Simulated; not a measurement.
# PLiS4Zn, r2SCAN0: a self-consistent calculation at fixed positions

Program: an electronic-structure code (development build), plane waves with its own PAW datasets. The cell is strained, with displaced atoms. It was generated, and needn't be a real material.

## Input

Lengths are in Å, energies in eV and positions fractional. Keys for the starting density, mixing and convergence are left out.

```yaml
crystal:
  lattice:
    - [0.004747, 5.868041, 0.034034]
    - [5.772019, 0.004747, -0.065636]
    - [2.939366, 2.909958, -4.401378]
  atoms:
    - { symbol: P, position: [0.736708, 0.242263, 0.50639] }
    - { symbol: Li, position: [0.500804, 0.520499, 0.980889] }
    - { symbol: S, position: [0.435472, 0.952303, 0.729184] }
    - { symbol: S, position: [0.051689, 0.155088, 0.255278] }
    - { symbol: S, position: [0.851696, 0.364979, 0.72845] }
    - { symbol: S, position: [0.625184, 0.577458, 0.285374] }
    - { symbol: Zn, position: [0.001293, 0.981381, 0.017948] }
kpoints:
  mp_grid: { grid: [2, 2, 3], shift: [0, 0, 0] }
magnetization:
  spin_polarized: false
scf:
  occupations: { method: fermi_dirac }
hamiltonian:
  pseudopotentials: { kind: paw }
  xc: r2scan0
basis:
  ecutwfc: 500
```

## Result

The hybrid ran on the mesh above. Its free energy and density were then corrected to a 4×4×4 mesh, by adding the change that an r2SCAN run showed between the two meshes.

- Free energy: -7915.2076 eV per cell, -1130.7439 eV per atom (its zero depends on the PAW datasets)
- Valence electrons: 44
- k-points at the start of the run: 8
- Spin: not polarised

Electrons near each atom are the smooth valence density's integral over a sphere (radii in Å: P 1.39, Li 1.40, S 1.32, Zn 1.40). The spheres may overlap, only waves up to 11 Å⁻¹ are summed, and the values aren't ionic charges.

| Atom | Electrons |
|---|---|
| P 1 | 5.97 |
| Li 2 | 2.87 |
| S 3 | 5.85 |
| S 4 | 5.59 |
| S 5 | 5.41 |
| S 6 | 5.50 |
| Zn 7 | 11.30 |

Long-wave Fourier components of the smooth valence density, as the integral over the cell of the density times exp(-iG·r), in electrons:

| h k l | d, Å | Re | Im |
|---|---|---|---|
| 1 0 0 | 4.904 | 7.21 | 6.70 |
| 0 1 1 | 4.872 | 8.81 | 5.72 |
| 1 0 1 | 4.850 | 8.46 | -8.01 |
| 0 1 0 | 4.771 | 7.73 | -5.20 |
| 0 0 1 | 4.385 | 6.86 | -0.69 |
| 1 1 1 | 4.118 | 7.98 | -2.83 |
| 1 -1 0 | 4.111 | 8.08 | -0.55 |
| 1 -1 -1 | 3.037 | 10.7 | 10.2 |
| 1 1 2 | 3.014 | 12.0 | 9.09 |
| 1 1 0 | 2.990 | 11.7 | -8.32 |
| 1 -1 1 | 2.962 | 12.8 | -10.9 |
| 2 0 1 | 2.934 | 3.23 | -1.53 |
| 0 2 1 | 2.885 | 2.93 | 2.10 |
| 0 1 2 | 2.632 | 5.30 | -1.18 |

This state isn't known to be the ground state.
